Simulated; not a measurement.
# Au2Rb2Se2, a composed functional: a self-consistent calculation at fixed positions

Program: an electronic-structure code (development build), plane waves with its own PAW datasets. The cell matches entry 8103428 of the Crystallography Open Database, at 0.990 times its volume per atom.

## Input

Lengths are in Å, energies in eV and positions fractional. Keys for the starting density, mixing and convergence are left out.

```yaml
crystal:
  lattice:
    - [3.379728, 4.152152, 0.0]
    - [3.379728, -4.152152, 0.0]
    - [0.0, 0.0, -6.721583]
  atoms:
    - { symbol: Au, position: [0.0, 0.0, 0.0] }
    - { symbol: Au, position: [0.0, 0.0, 0.5] }
    - { symbol: Rb, position: [0.369, 0.631, 0.75] }
    - { symbol: Rb, position: [0.631, 0.369, 0.25] }
    - { symbol: Se, position: [0.7933, 0.2067, 0.75] }
    - { symbol: Se, position: [0.2067, 0.7933, 0.25] }
kpoints:
  mp_grid: { grid: [4, 4, 3], shift: [0.5, 0.5, 0.5] }
magnetization:
  spin_polarized: false
scf:
  occupations: { method: cold, width: 0.057 }
  lower_state_search: "off"
hamiltonian:
  pseudopotentials: { kind: paw }
  xc: { exchange: { pbe: 0.67, rpbe: 0.33 }, correlation: lyp }
basis:
  ecutwfc: 420
```

## Result

- Free energy: -43764.1642 eV per cell, -7294.0274 eV per atom (its zero depends on the PAW datasets)
- Energy extrapolated to zero smearing: -43764.1642 eV per cell
- Valence electrons: 88
- k-points at the start of the run: 12
- Spin: not polarised

Electrons near each atom are the smooth valence density's integral over a sphere (radii in Å: Au 1.40, Rb 1.40, Se 1.40). The spheres may overlap, only waves up to 11 Å⁻¹ are summed, and the values aren't ionic charges.

| Atom | Electrons |
|---|---|
| Au 1 | 17.94 |
| Au 2 | 17.94 |
| Rb 3 | 7.46 |
| Rb 4 | 7.46 |
| Se 5 | 15.24 |
| Se 6 | 15.24 |

Long-wave Fourier components of the smooth valence density, as its integral over the cell times exp(-iG·r), in electrons:

| h k l | d, Å | Re | Im |
|---|---|---|---|
| 0 1 0 | 5.242 | 30.7 | 0.00 |
| 1 0 0 | 5.242 | 30.7 | 0.00 |
| 1 -1 0 | 4.152 | 6.04 | 0.00 |
| 0 1 1 | 4.134 | 16.5 | 0.00 |
| 0 1 -1 | 4.134 | -16.5 | 0.00 |
| 1 0 1 | 4.134 | -16.5 | 0.00 |
| 1 0 -1 | 4.134 | 16.5 | 0.00 |
| 1 -1 1 | 3.533 | -22.3 | 0.00 |
| 1 -1 -1 | 3.533 | 22.3 | 0.00 |
| 1 1 0 | 3.380 | 58.4 | 0.00 |
| 0 0 2 | 3.361 | -7.37 | 0.00 |
| 0 1 2 | 2.829 | 21.9 | 0.00 |
| 0 1 -2 | 2.829 | 21.9 | 0.00 |
| 1 0 2 | 2.829 | 21.9 | 0.00 |

This state isn't known to be the ground state.
